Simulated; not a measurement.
# Zn2F4Pt4Zr4, PBE: a self-consistent calculation at fixed positions

Program: an electronic-structure code (development build), plane waves with its own PAW datasets. The cell is a stack of two films. It was generated, and needn't be a real material.

## Input

Lengths are in Å, energies in eV and positions fractional. Keys for the starting density, mixing and convergence are left out.

```yaml
crystal:
  lattice:
    - [4.151529, 0.00971, -0.01145]
    - [0.007806, 3.284006, -0.007154]
    - [-0.048573, -0.037748, 17.523598]
  atoms:
    - { symbol: Zn, position: [0.450776, 0.253552, 0.189986] }
    - { symbol: Zn, position: [0.945634, 0.768421, 0.029233] }
    - { symbol: F, position: [0.75644, 0.24026, 0.281571] }
    - { symbol: F, position: [0.244086, 0.753423, 0.24963] }
    - { symbol: F, position: [0.136138, 0.240994, 0.095459] }
    - { symbol: F, position: [0.639045, 0.752845, 0.125911] }
    - { symbol: Pt, position: [0.226004, 0.134077, 0.452981] }
    - { symbol: Pt, position: [0.20055, 0.14428, 0.618791] }
    - { symbol: Pt, position: [0.21553, 0.143081, 0.779951] }
    - { symbol: Pt, position: [0.211483, 0.118971, 0.94611] }
    - { symbol: Zr, position: [0.708742, 0.66549, 0.366419] }
    - { symbol: Zr, position: [0.709934, 0.648589, 0.532801] }
    - { symbol: Zr, position: [0.7222, 0.621181, 0.696976] }
    - { symbol: Zr, position: [0.716992, 0.627651, 0.867126] }
kpoints:
  mp_grid: { grid: [4, 6, 1], shift: [0.0, 0.5, 0.5] }
magnetization:
  spin_polarized: false
scf:
  occupations: { method: fermi_dirac }
  lower_state_search: "off"
hamiltonian:
  pseudopotentials: { kind: paw }
  xc: pbe
basis:
  ecutwfc: 420
```

## Result

- Free energy: -76706.1856 eV per cell, -5479.0133 eV per atom (its zero depends on the PAW datasets)
- Energy extrapolated to zero smearing: -76706.0324 eV per cell
- Valence electrons: 172
- k-points at the start of the run: 12
- Spin: not polarised

Electrons near each atom are the smooth valence density's integral over a sphere (radii in Å: Zn 1.40, F 0.96, Pt 1.40, Zr 1.40). The spheres may overlap, only waves up to 11 Å⁻¹ are summed, and the values aren't ionic charges.

| Atom | Electrons |
|---|---|
| Zn 1 | 11.20 |
| Zn 2 | 11.61 |
| F 3 | 6.75 |
| F 4 | 6.68 |
| F 5 | 6.69 |
| F 6 | 6.69 |
| Pt 7 | 16.91 |
| Pt 8 | 16.95 |
| Pt 9 | 16.93 |
| Pt 10 | 17.05 |
| Zr 11 | 9.91 |
| Zr 12 | 10.03 |
| Zr 13 | 10.02 |
| Zr 14 | 9.89 |

Long-wave Fourier components of the smooth valence density, as its integral over the cell times exp(-iG·r), in electrons:

| h k l | d, Å | Re | Im |
|---|---|---|---|
| 0 0 1 | 17.523 | 0.10 | 7.79 |
| 0 0 2 | 8.762 | 3.70 | -2.59 |
| 0 0 3 | 5.841 | -3.24 | 0.59 |
| 0 0 4 | 4.381 | 3.81 | 8.48 |
| 1 0 0 | 4.151 | 6.01 | -21.9 |
| 1 0 -1 | 4.045 | -4.19 | -13.7 |
| 1 0 1 | 4.035 | 18.9 | 9.43 |
| 1 0 -2 | 3.760 | 19.2 | -7.81 |
| 1 0 2 | 3.744 | 14.9 | -4.85 |
| 0 0 5 | 3.505 | 6.72 | -4.33 |
| 1 0 -3 | 3.393 | 16.1 | 13.7 |
| 1 0 3 | 3.375 | 20.2 | -0.20 |
| 0 1 0 | 3.284 | 16.4 | -15.2 |
| 0 1 -1 | 3.230 | -2.76 | -1.09 |

This state isn't known to be the ground state.
